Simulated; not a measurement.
# Hf4Ba4Pt4, a composed functional: a self-consistent calculation at fixed positions

Program: an electronic-structure code (development build), plane waves with its own PAW datasets. The cell is a known structure type with other elements put in, then strained and with its atoms displaced. It was generated, and needn't be a real material.

## Input

Lengths are in Å, energies in eV and positions fractional. Keys for the starting density, mixing and convergence are left out.

```yaml
crystal:
  lattice:
    - [7.873987, -0.050136, -0.043363]
    - [-0.030909, 4.914569, -0.025737]
    - [-0.045844, -0.044135, 8.271822]
  atoms:
    - { symbol: Hf, position: [0.005003, 0.276238, 0.689625] }
    - { symbol: Hf, position: [0.485302, 0.743757, 0.190257] }
    - { symbol: Hf, position: [0.514386, 0.219858, 0.800965] }
    - { symbol: Hf, position: [0.989116, 0.756905, 0.308162] }
    - { symbol: Ba, position: [0.184079, 0.221607, 0.101465] }
    - { symbol: Ba, position: [0.354269, 0.749356, 0.568371] }
    - { symbol: Ba, position: [0.691486, 0.259524, 0.438688] }
    - { symbol: Ba, position: [0.82499, 0.71761, 0.921201] }
    - { symbol: Pt, position: [0.28967, 0.223393, 0.406253] }
    - { symbol: Pt, position: [0.204406, 0.759821, 0.895922] }
    - { symbol: Pt, position: [0.811086, 0.242765, 0.095092] }
    - { symbol: Pt, position: [0.712864, 0.753615, 0.608945] }
kpoints:
  mp_grid: { grid: [3, 4, 2], shift: [0.5, 0.5, 0.5] }
magnetization:
  spin_polarized: false
scf:
  occupations: { method: fermi_dirac }
  lower_state_search: "off"
hamiltonian:
  pseudopotentials: { kind: paw }
  xc:
    exchange: { pbe: { weight: 1.0, kappa: 1.119, mu: 0.1783 } }
    correlation: { pbe: { weight: 1.0, beta: 0.0617 } }
basis:
  ecutwfc: 420
```

## Result

- Free energy: -136202.4189 eV per cell, -11350.2016 eV per atom (its zero depends on the PAW datasets)
- Energy extrapolated to zero smearing: -136202.1825 eV per cell
- Valence electrons: 216
- k-points at the start of the run: 12
- Spin: not polarised

Electrons near each atom are the smooth valence density's integral over a sphere (radii in Å: Hf 1.40, Ba 1.40, Pt 1.40). The spheres may overlap, only waves up to 11 Å⁻¹ are summed, and the values aren't ionic charges.

| Atom | Electrons |
|---|---|
| Hf 1 | 23.59 |
| Hf 2 | 23.60 |
| Hf 3 | 23.61 |
| Hf 4 | 23.60 |
| Ba 5 | 7.66 |
| Ba 6 | 7.66 |
| Ba 7 | 7.62 |
| Ba 8 | 7.67 |
| Pt 9 | 17.02 |
| Pt 10 | 16.89 |
| Pt 11 | 16.94 |
| Pt 12 | 17.06 |

Long-wave Fourier components of the smooth valence density, as its integral over the cell times exp(-iG·r), in electrons:

| h k l | d, Å | Re | Im |
|---|---|---|---|
| 0 0 1 | 8.271 | -2.17 | 1.73 |
| 1 0 0 | 7.873 | 2.19 | 1.34 |
| 1 0 -1 | 5.735 | -1.40 | 2.09 |
| 1 0 1 | 5.671 | -10.7 | -2.48 |
| 0 1 0 | 4.914 | 4.46 | 0.82 |
| 0 1 -1 | 4.245 | -32.5 | 3.47 |
| 0 1 1 | 4.205 | 34.6 | 0.54 |
| 1 -1 0 | 4.193 | -6.53 | -1.41 |
| 1 1 0 | 4.145 | -4.85 | -6.07 |
| 0 0 2 | 4.136 | -32.7 | -3.42 |
| 2 0 0 | 3.937 | 22.9 | 5.85 |
| 1 -1 1 | 3.744 | -25.4 | -7.80 |
| 1 -1 -1 | 3.735 | -26.8 | 10.2 |
| 1 1 -1 | 3.728 | 30.2 | 6.63 |

This state isn't known to be the ground state.
